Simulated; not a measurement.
# Ti2Br2, LDA: a self-consistent calculation at fixed positions

Program: an electronic-structure code (development build), plane waves with its own PAW datasets. The system is an isolated atom, molecule or cluster in a periodic box.

## Input

Lengths are in Å, energies in eV and positions fractional. Keys for the starting density, mixing and convergence are left out.

```yaml
crystal:
  lattice:
    - [14.041639, 0.0, 0.0]
    - [0.0, 14.041639, 0.0]
    - [0.0, 0.0, 14.041639]
  atoms:
    - { symbol: Ti, position: [0.5, 0.5, 0.5], spin: 1 }
    - { symbol: Br, position: [0.375160912, 0.572075876, 0.605989299] }
    - { symbol: Br, position: [0.375160912, 0.427924124, 0.394010701] }
    - { symbol: Ti, position: [0.5, 0.5, 0.711978598], spin: 1 }
kpoints:
  mp_grid: { grid: [1, 1, 1], shift: [0.0, 0.0, 0.0] }
magnetization:
  spin_polarized: true
scf:
  occupations: { method: cold, width: 0.0272 }
hamiltonian:
  pseudopotentials: { kind: paw }
  xc: lda
basis:
  ecutwfc: 420
```

## Result

- Free energy: -10283.2803 eV per cell, -2570.8201 eV per atom (its zero depends on the PAW datasets)
- Energy extrapolated to zero smearing: -10283.2803 eV per cell
- Valence electrons: 38
- k-points at the start of the run: 1
- Spin: collinear
- Total spin moment of the cell: about 4.0 μB

Electrons near each atom are the smooth valence density's integral over a sphere (radii in Å: Ti 1.40, Br 1.40). The spheres may overlap, only waves up to 11 Å⁻¹ are summed, and the values aren't ionic charges. The spin moments are the program's own, from other spheres that don't overlap.

| Atom | Electrons | Spin moment, μB |
|---|---|---|
| Ti 1 | 10.65 | 1.41 |
| Br 2 | 6.10 | -0.04 |
| Br 3 | 6.04 | -0.02 |
| Ti 4 | 10.59 | 1.54 |

Long-wave Fourier components of the smooth valence density, as its integral over the cell times exp(-iG·r), in electrons:

| h k l | d, Å | Re | Im |
|---|---|---|---|
| 0 0 1 | 14.042 | -25.1 | 11.2 |
| 0 1 0 | 14.042 | -35.3 | -0.10 |
| 1 0 0 | 14.042 | -32.7 | -9.77 |
| 0 1 1 | 9.929 | 19.6 | -10.7 |
| 0 1 -1 | 9.929 | 26.8 | 10.9 |
| 1 0 1 | 9.929 | 21.1 | -3.53 |
| 1 0 -1 | 9.929 | 21.3 | 18.2 |
| 1 1 0 | 9.929 | 30.6 | 8.49 |
| 1 -1 0 | 9.929 | 30.8 | 8.36 |
| 1 1 1 | 8.107 | -17.3 | 6.56 |
| 1 1 -1 | 8.107 | -22.3 | -19.3 |
| 1 -1 1 | 8.107 | -22.2 | 1.94 |
| 1 -1 -1 | 8.107 | -17.5 | -14.4 |
| 0 0 2 | 7.021 | 4.05 | -5.19 |

This state isn't known to be the ground state.
